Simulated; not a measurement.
# Pd2Sn6, PBE: a self-consistent calculation at fixed positions

Program: an electronic-structure code (development build), plane waves with its own PAW datasets. The cell is strained, with displaced atoms. It was generated, and needn't be a real material.

## Input

Lengths are in Å, energies in eV and positions fractional. Keys for the starting density, mixing and convergence are left out.

```yaml
crystal:
  lattice:
    - [7.893562, -0.053705, -0.044765]
    - [-0.026852, 3.924919, 0.043622]
    - [-0.022383, 0.043622, 3.917586]
  atoms:
    - { symbol: Pd, position: [0.008392, 0.01121, 0.984155] }
    - { symbol: Pd, position: [0.511336, 0.005863, 0.98131] }
    - { symbol: Sn, position: [0.986861, 0.496064, 0.491764] }
    - { symbol: Sn, position: [0.487288, 0.494114, 0.51059] }
    - { symbol: Sn, position: [0.247222, 0.00318, 0.492735] }
    - { symbol: Sn, position: [0.7374, 0.981642, 0.50309] }
    - { symbol: Sn, position: [0.243372, 0.50828, 0.988369] }
    - { symbol: Sn, position: [0.758313, 0.500385, 0.00699] }
kpoints:
  mp_grid: { grid: [3, 5, 5], shift: [0.5, 0.5, 0.5] }
magnetization:
  spin_polarized: false
scf:
  occupations: { method: fermi_dirac }
  lower_state_search: "off"
hamiltonian:
  pseudopotentials: { kind: paw }
  xc: pbe
basis:
  ecutwfc: 420
```

## Result

- Free energy: -50079.0173 eV per cell, -6259.8772 eV per atom (its zero depends on the PAW datasets)
- Energy extrapolated to zero smearing: -50078.9550 eV per cell
- Valence electrons: 120
- k-points at the start of the run: 38
- Spin: not polarised

Electrons near each atom are the smooth valence density's integral over a sphere (radii in Å: Pd 1.40, Sn 1.40). The spheres may overlap, only waves up to 11 Å⁻¹ are summed, and the values aren't ionic charges.

| Atom | Electrons |
|---|---|
| Pd 1 | 17.83 |
| Pd 2 | 17.82 |
| Sn 3 | 12.90 |
| Sn 4 | 12.88 |
| Sn 5 | 12.87 |
| Sn 6 | 12.89 |
| Sn 7 | 12.88 |
| Sn 8 | 12.90 |

Long-wave Fourier components of the smooth valence density, as its integral over the cell times exp(-iG·r), in electrons:

| h k l | d, Å | Re | Im |
|---|---|---|---|
| 1 0 0 | 7.893 | 0.42 | 0.30 |
| 2 0 0 | 3.946 | 7.62 | -1.93 |
| 0 1 0 | 3.924 | 7.75 | -0.62 |
| 0 0 1 | 3.917 | 7.68 | 3.17 |
| 1 -1 0 | 3.533 | -0.64 | 0.52 |
| 1 0 -1 | 3.524 | 0.95 | 1.58 |
| 1 1 0 | 3.495 | -2.25 | -0.26 |
| 1 0 1 | 3.493 | 1.99 | -1.09 |
| 0 1 1 | 2.803 | 6.71 | 0.84 |
| 2 -1 0 | 2.801 | 6.70 | -4.08 |
| 2 0 -1 | 2.796 | 6.25 | -6.05 |
| 2 0 1 | 2.765 | 6.96 | -1.09 |
| 2 1 0 | 2.764 | 6.84 | -9.53 |
| 0 1 -1 | 2.742 | 6.44 | -2.84 |

This state isn't known to be the ground state.
